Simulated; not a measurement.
# B10P10Se8Nb4Na4, PBE: a self-consistent calculation at fixed positions

Program: an electronic-structure code (development build), plane waves with its own PAW datasets. The cell is a stack of two films. It was generated, and needn't be a real material.

## Input

Lengths are in Å, energies in eV and positions fractional. Keys for the starting density, mixing and convergence are left out.

```yaml
crystal:
  lattice:
    - [3.402496, -0.00514, 0.008483]
    - [1.705697, -2.94617, 0.005957]
    - [0.147403, -0.034421, 58.995382]
  atoms:
    - { symbol: B, position: [0.922742, 0.307577, 0.018765] }
    - { symbol: B, position: [0.258035, 0.662065, 0.058198] }
    - { symbol: B, position: [0.534628, 0.99772, 0.098011] }
    - { symbol: B, position: [0.941351, 0.348782, 0.140409] }
    - { symbol: B, position: [0.29961, 0.638101, 0.182501] }
    - { symbol: B, position: [0.57585, 0.959062, 0.225423] }
    - { symbol: B, position: [0.90038, 0.316184, 0.264614] }
    - { symbol: B, position: [0.300534, 0.623947, 0.308064] }
    - { symbol: B, position: [0.581043, 0.993688, 0.348463] }
    - { symbol: B, position: [0.914556, 0.3372, 0.389375] }
    - { symbol: P, position: [0.242269, 0.693925, 0.027003] }
    - { symbol: P, position: [0.633479, 0.998128, 0.067871] }
    - { symbol: P, position: [0.005865, 0.281246, 0.111298] }
    - { symbol: P, position: [0.236763, 0.664373, 0.153771] }
    - { symbol: P, position: [0.626253, 0.984097, 0.190104] }
    - { symbol: P, position: [0.956819, 0.308095, 0.235945] }
    - { symbol: P, position: [0.201287, 0.750522, 0.27672] }
    - { symbol: P, position: [0.622065, 0.942388, 0.316324] }
    - { symbol: P, position: [0.887492, 0.324432, 0.356503] }
    - { symbol: P, position: [0.234208, 0.642528, 0.400637] }
    - { symbol: Se, position: [0.245267, 0.910169, 0.65867] }
    - { symbol: Se, position: [0.256699, 0.798735, 0.944478] }
    - { symbol: Se, position: [0.563413, 0.185223, 0.514146] }
    - { symbol: Se, position: [0.541334, 0.252298, 0.805938] }
    - { symbol: Se, position: [0.251372, 0.847599, 0.439191] }
    - { symbol: Se, position: [0.255807, 0.825158, 0.721662] }
    - { symbol: Se, position: [0.539885, 0.13466, 0.578807] }
    - { symbol: Se, position: [0.526827, 0.214505, 0.863673] }
    - { symbol: Nb, position: [0.842211, 0.515183, 0.690809] }
    - { symbol: Nb, position: [0.935668, 0.514382, 0.977633] }
    - { symbol: Nb, position: [0.879494, 0.481642, 0.545686] }
    - { symbol: Nb, position: [0.92135, 0.517321, 0.835286] }
    - { symbol: Na, position: [0.848236, 0.571832, 0.62255] }
    - { symbol: Na, position: [0.841617, 0.573991, 0.905746] }
    - { symbol: Na, position: [0.915175, 0.497401, 0.476954] }
    - { symbol: Na, position: [0.943846, 0.518175, 0.762841] }
kpoints:
  mp_grid: { grid: [6, 6, 1], shift: [0.0, 0.5, 0.5] }
magnetization:
  spin_polarized: false
scf:
  occupations: { method: fermi_dirac }
  lower_state_search: "off"
hamiltonian:
  pseudopotentials: { kind: paw }
  xc: pbe
basis:
  ecutwfc: 420
```

## Result

- Free energy: -77032.9768 eV per cell, -2139.8049 eV per atom (its zero depends on the PAW datasets)
- Energy extrapolated to zero smearing: -77032.8522 eV per cell
- Valence electrons: 296
- k-points at the start of the run: 18
- Spin: not polarised

Electrons near each atom are the smooth valence density's integral over a sphere (radii in Å: B 1.15, P 1.39, Se 1.40, Nb 1.40, Na 1.40). The spheres may overlap, only waves up to 11 Å⁻¹ are summed, and the values aren't ionic charges.

| Atom | Electrons |
|---|---|
| B 1 | 2.95 |
| B 2 | 3.21 |
| B 3 | 3.25 |
| B 4 | 3.23 |
| B 5 | 3.44 |
| B 6 | 2.97 |
| B 7 | 3.39 |
| B 8 | 3.20 |
| B 9 | 3.20 |
| B 10 | 3.03 |
| P 11 | 5.18 |
| P 12 | 5.17 |
| P 13 | 5.26 |
| P 14 | 5.22 |
| P 15 | 4.97 |
| P 16 | 5.30 |
| P 17 | 5.09 |
| P 18 | 5.13 |
| P 19 | 5.07 |
| P 20 | 4.72 |
| Se 21 | 15.15 |
| Se 22 | 15.04 |
| Se 23 | 15.13 |
| Se 24 | 15.18 |
| Se 25 | 14.89 |
| Se 26 | 15.13 |
| Se 27 | 15.01 |
| Se 28 | 15.24 |
| Nb 29 | 11.26 |
| Nb 30 | 11.02 |
| Nb 31 | 11.17 |
| Nb 32 | 11.48 |
| Na 33 | 8.28 |
| Na 34 | 8.27 |
| Na 35 | 8.29 |
| Na 36 | 8.23 |

Long-wave Fourier components of the smooth valence density, as its integral over the cell times exp(-iG·r), in electrons:

| h k l | d, Å | Re | Im |
|---|---|---|---|
| 0 0 1 | 58.995 | -15.4 | 55.0 |
| 0 0 2 | 29.497 | 9.31 | 6.00 |
| 0 0 3 | 19.665 | -12.7 | 11.3 |
| 0 0 4 | 14.749 | 4.50 | 6.39 |
| 0 0 5 | 11.799 | -8.23 | -2.27 |
| 0 0 6 | 9.832 | 17.0 | -2.77 |
| 0 0 7 | 8.428 | 15.3 | 29.9 |
| 0 0 8 | 7.374 | -27.4 | 13.4 |
| 0 0 9 | 6.555 | -6.19 | 6.03 |
| 0 0 10 | 5.899 | -18.6 | -5.27 |
| 0 0 11 | 5.363 | -1.94 | 4.74 |
| 0 0 12 | 4.916 | -1.92 | -4.88 |
| 0 0 13 | 4.538 | -20.4 | 0.98 |
| 0 0 14 | 4.214 | 13.5 | -26.2 |

This state isn't known to be the ground state.
